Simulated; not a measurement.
# S4CdAl2, r2SCAN0: a self-consistent calculation at fixed positions

Program: an electronic-structure code (development build), plane waves with its own PAW datasets. The cell matches entry 1537364 of the Crystallography Open Database, at 0.996 times its volume per atom.

## Input

Lengths are in Å, energies in eV and positions fractional. Keys for the starting density, mixing and convergence are left out.

```yaml
crystal:
  lattice:
    - [0.0, 5.556045, 0.0]
    - [5.556045, 0.0, 0.0]
    - [2.778022, 2.778022, -5.152622]
  atoms:
    - { symbol: S, position: [0.37, 0.38, 0.74] }
    - { symbol: S, position: [0.62, 0.11, 0.26] }
    - { symbol: S, position: [0.89, 0.88, 0.74] }
    - { symbol: S, position: [0.12, 0.63, 0.26] }
    - { symbol: Cd, position: [0.5, 0.5, 0.0] }
    - { symbol: Al, position: [0.75, 0.25, 0.5] }
    - { symbol: Al, position: [0.0, 0.0, 0.0] }
kpoints:
  mp_grid: { grid: [2, 2, 2], shift: [0, 0, 0] }
magnetization:
  spin_polarized: false
scf:
  occupations: { method: fermi_dirac }
hamiltonian:
  pseudopotentials: { kind: paw }
  xc: r2scan0
basis:
  ecutwfc: 500
```

## Result

The hybrid ran on the mesh above. Its free energy and density were then corrected to a 4×4×4 mesh, by adding the change that an r2SCAN run showed between the two meshes.

- Free energy: -12978.4453 eV per cell, -1854.0636 eV per atom (its zero depends on the PAW datasets)
- Valence electrons: 50
- k-points at the start of the run: 4
- Spin: not polarised

Electrons near each atom are the smooth valence density's integral over a sphere (radii in Å: S 1.32, Cd 1.40, Al 1.40). The spheres may overlap, only waves up to 11 Å⁻¹ are summed, and the values aren't ionic charges.

| Atom | Electrons |
|---|---|
| S 1 | 5.45 |
| S 2 | 5.45 |
| S 3 | 5.45 |
| S 4 | 5.45 |
| Cd 5 | 18.97 |
| Al 6 | 2.14 |
| Al 7 | 2.16 |

Long-wave Fourier components of the smooth valence density, as its integral over the cell times exp(-iG·r), in electrons:

| h k l | d, Å | Re | Im |
|---|---|---|---|
| 0 0 1 | 5.153 | 15.9 | 0.00 |
| 0 1 0 | 4.891 | -15.0 | -0.98 |
| 0 1 1 | 4.891 | -15.0 | 0.98 |
| 1 0 0 | 4.891 | -15.0 | 0.98 |
| 1 0 1 | 4.891 | -15.0 | -0.98 |
| 1 1 1 | 3.929 | 15.4 | 0.00 |
| 1 -1 0 | 3.929 | 15.4 | 0.00 |
| 1 -1 -1 | 3.124 | 14.8 | -11.4 |
| 1 1 0 | 3.124 | 14.8 | 11.4 |
| 1 1 2 | 3.124 | 14.8 | -11.4 |
| 1 -1 1 | 3.124 | 14.8 | 11.4 |
| 0 1 2 | 2.922 | -13.2 | -0.40 |
| 0 1 -1 | 2.922 | -13.2 | 0.40 |
| 1 0 -1 | 2.922 | -13.2 | -0.40 |

This state isn't known to be the ground state.
